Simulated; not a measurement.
# H6Br4Zr3, BLYP: a self-consistent calculation at fixed positions

Program: an electronic-structure code (development build), plane waves with its own PAW datasets. The cell is a known structure type with other elements put in, then strained and with its atoms displaced. It was generated, and needn't be a real material.

## Input

Lengths are in Å, energies in eV and positions fractional. Keys for the starting density, mixing and convergence are left out.

```yaml
crystal:
  lattice:
    - [1.939533, 3.190447, -0.088221]
    - [-1.872924, 3.15199, -0.130005]
    - [0.183379, -2.734065, 19.19012]
  atoms:
    - { symbol: H, position: [0.010541, 0.014231, 0.002331] }
    - { symbol: Br, position: [0.53618, 0.53452, 0.607745] }
    - { symbol: H, position: [0.388196, 0.366735, 0.159164] }
    - { symbol: Zr, position: [0.92167, 0.907534, 0.751149] }
    - { symbol: H, position: [0.208114, 0.219323, 0.660249] }
    - { symbol: Br, position: [0.438423, 0.445914, 0.342148] }
    - { symbol: H, position: [0.599337, 0.61687, 0.827647] }
    - { symbol: H, position: [0.486508, 0.488965, 0.492973] }
    - { symbol: Br, position: [0.061138, 0.072835, 0.217756] }
    - { symbol: H, position: [0.123141, 0.109911, 0.336349] }
    - { symbol: Br, position: [0.152561, 0.165363, 0.46308] }
    - { symbol: Zr, position: [0.296071, 0.305762, 0.915684] }
    - { symbol: Zr, position: [0.690561, 0.690461, 0.077862] }
kpoints:
  mp_grid: { grid: [6, 6, 1], shift: [0.5, 0.0, 0.0] }
magnetization:
  spin_polarized: false
scf:
  occupations: { method: cold, width: 0.2651 }
  lower_state_search: "off"
hamiltonian:
  pseudopotentials: { kind: paw }
  xc: blyp
basis:
  ecutwfc: 420
```

## Result

- Free energy: -23857.3454 eV per cell, -1835.1804 eV per atom (its zero depends on the PAW datasets)
- Energy extrapolated to zero smearing: -23857.3473 eV per cell
- Valence electrons: 70
- k-points at the start of the run: 18
- Spin: not polarised

Electrons near each atom are the smooth valence density's integral over a sphere (radii in Å: H 0.66, Br 1.40, Zr 1.40). The spheres may overlap, only waves up to 11 Å⁻¹ are summed, and the values aren't ionic charges.

| Atom | Electrons |
|---|---|
| H 1 | 0.57 |
| Br 2 | 5.97 |
| H 3 | 0.52 |
| Zr 4 | 9.65 |
| H 5 | 0.50 |
| Br 6 | 6.02 |
| H 7 | 0.57 |
| H 8 | 0.44 |
| Br 9 | 5.98 |
| H 10 | 0.44 |
| Br 11 | 5.99 |
| Zr 12 | 9.68 |
| Zr 13 | 9.65 |

Long-wave Fourier components of the smooth valence density, as its integral over the cell times exp(-iG·r), in electrons:

| h k l | d, Å | Re | Im |
|---|---|---|---|
| 0 0 1 | 19.081 | 6.13 | 2.38 |
| 0 0 2 | 9.540 | -0.68 | 0.55 |
| 0 0 3 | 6.360 | 1.10 | -4.77 |
| 0 0 4 | 4.770 | -0.73 | 0.85 |
| 0 0 5 | 3.816 | -6.65 | 3.00 |
| 1 0 0 | 3.288 | -0.27 | -2.95 |
| 1 0 -1 | 3.281 | 0.71 | 0.25 |
| 0 1 -1 | 3.233 | 1.38 | 0.68 |
| 0 1 0 | 3.220 | -1.20 | -2.47 |
| 1 0 1 | 3.202 | -1.20 | 5.61 |
| 1 0 -2 | 3.181 | -19.2 | -3.39 |
| 0 0 6 | 3.180 | -14.2 | 0.91 |
| 1 1 -1 | 3.172 | -0.94 | 2.01 |
| 0 1 -2 | 3.157 | -18.6 | -3.42 |

This state isn't known to be the ground state.
